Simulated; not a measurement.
# CoN6P6H3, PBE: a self-consistent calculation at fixed positions

Program: an electronic-structure code (development build), plane waves with its own PAW datasets. The cell is a known structure type with other elements put in, then strained and with its atoms displaced. It was generated, and needn't be a real material.

## Input

Lengths are in Å, energies in eV and positions fractional. Keys for the starting density, mixing and convergence are left out.

```yaml
crystal:
  lattice:
    - [7.382802, 0.155569, -0.003155]
    - [-3.556674, 6.316404, -0.062391]
    - [-0.002814, -0.06588, 6.439872]
  atoms:
    - { symbol: Co, position: [0.99167, 0.9882, 0.003158] }
    - { symbol: "N", position: [0.374005, 0.99259, 0.317373] }
    - { symbol: "N", position: [0.003719, 0.375711, 0.326064] }
    - { symbol: "N", position: [0.616288, 0.601108, 0.327829] }
    - { symbol: "N", position: [0.010456, 0.627929, 0.663489] }
    - { symbol: "N", position: [0.6142, 0.993333, 0.714735] }
    - { symbol: "N", position: [0.376982, 0.404033, 0.688995] }
    - { symbol: P, position: [0.229065, 0.985842, 0.196014] }
    - { symbol: P, position: [0.012619, 0.248716, 0.176677] }
    - { symbol: P, position: [0.755839, 0.765035, 0.202363] }
    - { symbol: P, position: [0.024834, 0.795196, 0.790554] }
    - { symbol: P, position: [0.755213, 0.973089, 0.797766] }
    - { symbol: P, position: [0.223041, 0.235972, 0.82584] }
    - { symbol: H, position: [0.47984, 0.992747, 0.50625] }
    - { symbol: H, position: [0.996525, 0.473277, 0.476537] }
    - { symbol: H, position: [0.499934, 0.508751, 0.513598] }
kpoints:
  mp_grid: { grid: [3, 3, 3], shift: [0.0, 0.5, 0.0] }
magnetization:
  spin_polarized: false
scf:
  occupations: { method: fermi_dirac }
  lower_state_search: "off"
hamiltonian:
  pseudopotentials: { kind: paw }
  xc: pbe
basis:
  ecutwfc: 420
```

## Result

- Free energy: -11991.6254 eV per cell, -749.4766 eV per atom (its zero depends on the PAW datasets)
- Energy extrapolated to zero smearing: -11991.4605 eV per cell
- Valence electrons: 80
- k-points at the start of the run: 14
- Spin: not polarised

Electrons near each atom are the smooth valence density's integral over a sphere (radii in Å: Co 1.39, N 1.02, P 1.39, H 0.66). The spheres may overlap, only waves up to 11 Å⁻¹ are summed, and the values aren't ionic charges.

| Atom | Electrons |
|---|---|
| Co 1 | 18.14 |
| N 2 | 5.31 |
| N 3 | 5.37 |
| N 4 | 5.11 |
| N 5 | 5.10 |
| N 6 | 5.41 |
| N 7 | 4.96 |
| P 8 | 6.44 |
| P 9 | 6.38 |
| P 10 | 5.91 |
| P 11 | 6.18 |
| P 12 | 6.76 |
| P 13 | 5.62 |
| H 14 | 0.46 |
| H 15 | 0.65 |
| H 16 | 0.53 |

Long-wave Fourier components of the smooth valence density, as its integral over the cell times exp(-iG·r), in electrons:

| h k l | d, Å | Re | Im |
|---|---|---|---|
| 1 0 0 | 6.509 | 19.8 | -0.96 |
| 0 0 1 | 6.439 | 9.95 | 0.24 |
| 0 1 0 | 6.389 | 19.4 | 2.52 |
| 1 -1 0 | 6.276 | 20.1 | 0.85 |
| 1 0 -1 | 4.602 | 18.5 | 1.39 |
| 0 1 -1 | 4.582 | 22.1 | -1.21 |
| 1 0 1 | 4.554 | 18.5 | -0.23 |
| 1 -1 1 | 4.516 | 18.3 | 0.92 |
| 0 1 1 | 4.490 | 19.9 | 0.39 |
| 1 -1 -1 | 4.473 | 21.0 | 0.70 |
| 1 1 0 | 3.758 | -0.08 | 0.93 |
| 2 -1 0 | 3.689 | -0.60 | 0.93 |
| 1 -2 0 | 3.623 | -2.69 | -2.54 |
| 1 1 -1 | 3.271 | 38.4 | 1.88 |

This state isn't known to be the ground state.
